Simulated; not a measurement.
# Cs2NaVO6, PBE +U: a self-consistent calculation at fixed positions

Program: an electronic-structure code (development build), plane waves with its own PAW datasets. The cell is a slab in vacuum. It was generated, and needn't be a real material.

## Input

Lengths are in Å, energies in eV and positions fractional. Keys for the starting density, mixing and convergence are left out.

```yaml
crystal:
  lattice:
    - [6.390762, 0.0, 0.0]
    - [3.096639, -5.500675, 0.0]
    - [0.0, 0.0, 21.3391125]
  atoms:
    - { symbol: Cs, position: [0.254953, 0.24258, 0.41524003] }
    - { symbol: Cs, position: [0.532323, 0.558976, 0.53216211] }
    - { symbol: Na, position: [0.173558, 0.251879, 0.60167041] }
    - { symbol: V, position: [0.884799, 0.883388, 0.48225017], spin: 2.0 }
    - { symbol: O, position: [0.002138, 0.551886, 0.52904795] }
    - { symbol: O, position: [0.542372, 0.06007, 0.52291017] }
    - { symbol: O, position: [0.713009, 0.184016, 0.42533953] }
    - { symbol: O, position: [0.174545, 0.759547, 0.39832959] }
    - { symbol: O, position: [0.68973, 0.72248, 0.42429232] }
    - { symbol: O, position: [0.999136, 0.049726, 0.53993415] }
kpoints:
  mp_grid: { grid: [3, 3, 1], shift: [0.0, 0.0, 0.0] }
magnetization:
  spin_polarized: true
scf:
  occupations: { method: fermi_dirac }
hamiltonian:
  pseudopotentials: { kind: paw }
  xc: pbe
  hubbard:
    projectors: all-electron-ortho-atomic
    sites: [{ species: V, l: d, u: 5.77, j: 0.42 }]
efield:
  axis: 3
  dipole_correction: true
basis:
  ecutwfc: 420
```

## Result

- Free energy: -19132.1757 eV per cell, -1913.2176 eV per atom (its zero depends on the PAW datasets)
- Energy extrapolated to zero smearing: -19132.0504 eV per cell
- Valence electrons: 76
- k-points at the start of the run: 5
- Spin: collinear
- Total spin moment of the cell: about -4.0 μB

Electrons near each atom are the smooth valence density's integral over a sphere (radii in Å: Cs 1.40, Na 1.40, V 1.40, O 0.95). The spheres may overlap, only waves up to 11 Å⁻¹ are summed, and the values aren't ionic charges. The spin moments are the program's own, from other spheres that don't overlap.

| Atom | Electrons | Spin moment, μB |
|---|---|---|
| Cs 1 | 6.70 | -0.04 |
| Cs 2 | 6.69 | -0.02 |
| Na 3 | 8.22 | 0.00 |
| V 4 | 12.03 | 1.32 |
| O 5 | 5.45 | -0.55 |
| O 6 | 5.40 | -0.73 |
| O 7 | 5.34 | -0.94 |
| O 8 | 5.22 | -1.22 |
| O 9 | 5.25 | -1.19 |
| O 10 | 5.45 | -0.56 |

Eigenvalues of the Hubbard occupation matrices (spin up; spin down):

- V 4 3d: 0.25 0.31 0.42 0.60 0.88; 0.06 0.07 0.09 0.18 0.23

Long-wave Fourier components of the smooth valence density, as its integral over the cell times exp(-iG·r), in electrons:

| h k l | d, Å | Re | Im |
|---|---|---|---|
| 0 0 1 | 21.339 | -69.2 | -4.55 |
| 0 0 2 | 10.670 | 51.2 | 6.99 |
| 0 0 3 | 7.113 | -28.4 | -6.23 |
| 1 0 0 | 5.569 | 10.6 | 2.40 |
| 0 1 0 | 5.501 | 9.33 | -0.61 |
| 1 1 0 | 5.483 | -6.31 | 9.98 |
| 1 0 1 | 5.388 | -6.43 | -2.46 |
| 1 0 -1 | 5.388 | -12.8 | -6.17 |
| 0 0 4 | 5.335 | 7.97 | 2.61 |
| 0 1 1 | 5.327 | -3.26 | -2.39 |
| 0 1 -1 | 5.327 | -14.8 | 1.30 |
| 1 1 1 | 5.310 | 10.2 | -13.4 |
| 1 1 -1 | 5.310 | 0.29 | -6.81 |
| 1 0 2 | 4.937 | 1.28 | 5.87 |

This state isn't known to be the ground state.
